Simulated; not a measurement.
# PrBCo3, PBE: a self-consistent calculation at fixed positions

Program: an electronic-structure code (development build), plane waves with its own PAW datasets. The cell is a known structure type with other elements put in, then strained and with its atoms displaced. It was generated, and needn't be a real material.

## Input

Lengths are in Å, energies in eV and positions fractional. Keys for the starting density, mixing and convergence are left out.

```yaml
crystal:
  lattice:
    - [4.111954, 0.080656, 0.003046]
    - [0.080656, 4.174271, 0.038207]
    - [0.003046, 0.038207, 4.162364]
  atoms:
    - { symbol: Pr, position: [0.972476, 0.926793, 0.976965] }
    - { symbol: B, position: [0.509096, 0.541957, 0.531482] }
    - { symbol: Co, position: [0.007001, 0.479163, 0.509398] }
    - { symbol: Co, position: [0.549337, 0.035854, 0.488492] }
    - { symbol: Co, position: [0.496052, 0.514847, 0.004248] }
kpoints:
  mp_grid: { grid: [5, 4, 4], shift: [0.0, 0.0, 0.5] }
magnetization:
  spin_polarized: false
scf:
  occupations: { method: fermi_dirac }
  lower_state_search: "off"
hamiltonian:
  pseudopotentials: { kind: paw }
  xc: pbe
basis:
  ecutwfc: 420
```

## Result

- Free energy: -22469.1668 eV per cell, -4493.8334 eV per atom (its zero depends on the PAW datasets)
- Energy extrapolated to zero smearing: -22468.9786 eV per cell
- Valence electrons: 67
- k-points at the start of the run: 40
- Spin: not polarised

Electrons near each atom are the smooth valence density's integral over a sphere (radii in Å: Pr 1.40, B 1.15, Co 1.39). The spheres may overlap, only waves up to 11 Å⁻¹ are summed, and the values aren't ionic charges.

| Atom | Electrons |
|---|---|
| Pr 1 | 10.60 |
| B 2 | 3.03 |
| Co 3 | 16.76 |
| Co 4 | 16.74 |
| Co 5 | 16.81 |

Long-wave Fourier components of the smooth valence density, as its integral over the cell times exp(-iG·r), in electrons:

| h k l | d, Å | Re | Im |
|---|---|---|---|
| 0 1 0 | 4.171 | -9.26 | 0.41 |
| 0 0 1 | 4.162 | -8.29 | 1.02 |
| 1 0 0 | 4.110 | -7.75 | 4.92 |
| 1 1 0 | 2.986 | -5.07 | 7.35 |
| 0 1 1 | 2.974 | -6.66 | 6.85 |
| 1 0 1 | 2.926 | -6.39 | -0.30 |
| 1 0 -1 | 2.923 | -6.69 | -5.13 |
| 0 1 -1 | 2.920 | -5.71 | 8.44 |
| 1 -1 0 | 2.872 | -5.95 | 3.45 |
| 1 1 1 | 2.442 | 34.1 | -2.57 |
| 1 1 -1 | 2.411 | 33.5 | -3.32 |
| 1 -1 -1 | 2.377 | 35.0 | -3.26 |
| 1 -1 1 | 2.351 | 34.9 | -2.14 |
| 0 2 0 | 2.086 | 30.2 | -1.79 |

This state isn't known to be the ground state.
